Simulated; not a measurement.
# Cu2Na2Te2, PBEsol: a self-consistent calculation at fixed positions

Program: an electronic-structure code (development build), plane waves with its own PAW datasets. The cell is a slab in vacuum. It was generated, and needn't be a real material.

## Input

Lengths are in Å, energies in eV and positions fractional. Keys for the starting density, mixing and convergence are left out.

```yaml
crystal:
  lattice:
    - [7.273603, 0.0, 0.0]
    - [0.054463, -4.28195, 0.0]
    - [0.0, 0.0, 16.460681]
  atoms:
    - { symbol: Cu, position: [0.502209, 0.243729, 0.203886] }
    - { symbol: Cu, position: [0.492771, 0.748933, 0.066796] }
    - { symbol: Na, position: [0.16192, 0.245524, 0.066075] }
    - { symbol: Na, position: [0.829332, 0.740834, 0.202763] }
    - { symbol: Te, position: [0.736539, 0.237412, 0.063197] }
    - { symbol: Te, position: [0.284722, 0.732253, 0.194904] }
kpoints:
  mp_grid: { grid: [3, 4, 1], shift: [0.5, 0.5, 0.0] }
magnetization:
  spin_polarized: false
scf:
  occupations: { method: fermi_dirac, width: 0.0171 }
  lower_state_search: "off"
hamiltonian:
  pseudopotentials: { kind: paw }
  xc: pbesol
basis:
  ecutwfc: 420
```

## Result

- Free energy: -29932.6129 eV per cell, -4988.7688 eV per atom (its zero depends on the PAW datasets)
- Energy extrapolated to zero smearing: -29932.6129 eV per cell
- Valence electrons: 88
- k-points at the start of the run: 6
- Spin: not polarised

Electrons near each atom are the smooth valence density's integral over a sphere (radii in Å: Cu 1.40, Na 1.40, Te 1.40). The spheres may overlap, only waves up to 11 Å⁻¹ are summed, and the values aren't ionic charges.

| Atom | Electrons |
|---|---|
| Cu 1 | 18.29 |
| Cu 2 | 18.30 |
| Na 3 | 8.23 |
| Na 4 | 8.20 |
| Te 5 | 14.07 |
| Te 6 | 14.17 |

Long-wave Fourier components of the smooth valence density, as its integral over the cell times exp(-iG·r), in electrons:

| h k l | d, Å | Re | Im |
|---|---|---|---|
| 0 0 1 | 16.461 | 53.0 | -58.5 |
| 0 0 2 | 8.230 | -5.39 | -54.6 |
| 1 0 0 | 7.273 | -32.2 | -0.03 |
| 1 0 1 | 6.653 | -22.2 | 25.9 |
| 1 0 -1 | 6.653 | -14.7 | -18.7 |
| 0 0 3 | 5.487 | -18.4 | -13.7 |
| 1 0 2 | 5.450 | 3.75 | 28.5 |
| 1 0 -2 | 5.450 | 4.38 | -11.2 |
| 1 0 3 | 4.380 | 14.2 | 10.3 |
| 1 0 -3 | 4.380 | 1.63 | 4.01 |
| 0 1 0 | 4.282 | -0.07 | -0.05 |
| 0 1 1 | 4.144 | 2.11 | -0.58 |
| 0 1 -1 | 4.144 | -0.98 | -1.84 |
| 0 0 4 | 4.115 | 8.60 | -1.94 |

This state isn't known to be the ground state.
